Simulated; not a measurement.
# V2Hf4, HSE06: a self-consistent calculation at fixed positions

Program: an electronic-structure code (development build), plane waves with its own PAW datasets. The cell is a known structure type with other elements put in, at an estimated volume. It was generated, and needn't be a real material.

## Input

Lengths are in Å, energies in eV and positions fractional. Keys for the starting density, mixing and convergence are left out.

```yaml
crystal:
  lattice:
    - [-3.22363, 3.22363, 2.643326]
    - [3.22363, -3.22363, 2.643326]
    - [3.22363, 3.22363, -2.643326]
  atoms:
    - { symbol: V, position: [0.25, 0.25, 0.0] }
    - { symbol: V, position: [0.75, 0.75, 0.0] }
    - { symbol: Hf, position: [0.663, 0.163, 0.826] }
    - { symbol: Hf, position: [0.163, 0.337, 0.5] }
    - { symbol: Hf, position: [0.337, 0.837, 0.174] }
    - { symbol: Hf, position: [0.837, 0.663, 0.5] }
kpoints:
  mp_grid: { grid: [3, 3, 2], shift: [0, 0, 0] }
magnetization:
  spin_polarized: false
scf:
  occupations: { method: fermi_dirac }
hamiltonian:
  pseudopotentials: { kind: paw }
  xc: hse06
basis:
  ecutwfc: 420
```

## Result

The hybrid ran on the mesh above. Its free energy and density were then corrected to a 5×5×4 mesh, by adding the change that a PBE run showed between the two meshes.

- Free energy: -68706.2239 eV per cell, -11451.0373 eV per atom (its zero depends on the PAW datasets)
- Valence electrons: 130
- k-points at the start of the run: 8
- Spin: not polarised

Electrons near each atom are the smooth valence density's integral over a sphere (radii in Å: V 1.40, Hf 1.40). The spheres may overlap, only waves up to 11 Å⁻¹ are summed, and the values aren't ionic charges.

| Atom | Electrons |
|---|---|
| V 1 | 12.62 |
| V 2 | 12.62 |
| Hf 3 | 24.10 |
| Hf 4 | 24.10 |
| Hf 5 | 24.10 |
| Hf 6 | 24.10 |

Long-wave Fourier components of the smooth valence density, as its integral over the cell times exp(-iG·r), in electrons:

| h k l | d, Å | Re | Im |
|---|---|---|---|
| 0 0 1 | 4.559 | -1.97 | 0.00 |
| 1 -1 0 | 4.559 | -1.96 | 0.00 |
| 1 -1 1 | 3.224 | -15.9 | 0.00 |
| 1 -1 -1 | 3.224 | -15.9 | 0.00 |
| 1 1 -1 | 2.643 | 48.4 | 0.00 |
| 0 1 -2 | 2.531 | -46.4 | 0.00 |
| 1 0 1 | 2.531 | -46.4 | 0.00 |
| 0 1 1 | 2.531 | 46.4 | 0.00 |
| 1 0 -2 | 2.531 | 46.4 | 0.00 |
| 1 -2 0 | 2.531 | -46.4 | 0.00 |
| 1 -2 1 | 2.531 | 46.4 | 0.00 |
| 2 -1 0 | 2.531 | 46.4 | 0.00 |
| 2 -1 -1 | 2.531 | -46.4 | 0.00 |
| 1 1 0 | 2.287 | -27.9 | 0.00 |

This state isn't known to be the ground state.
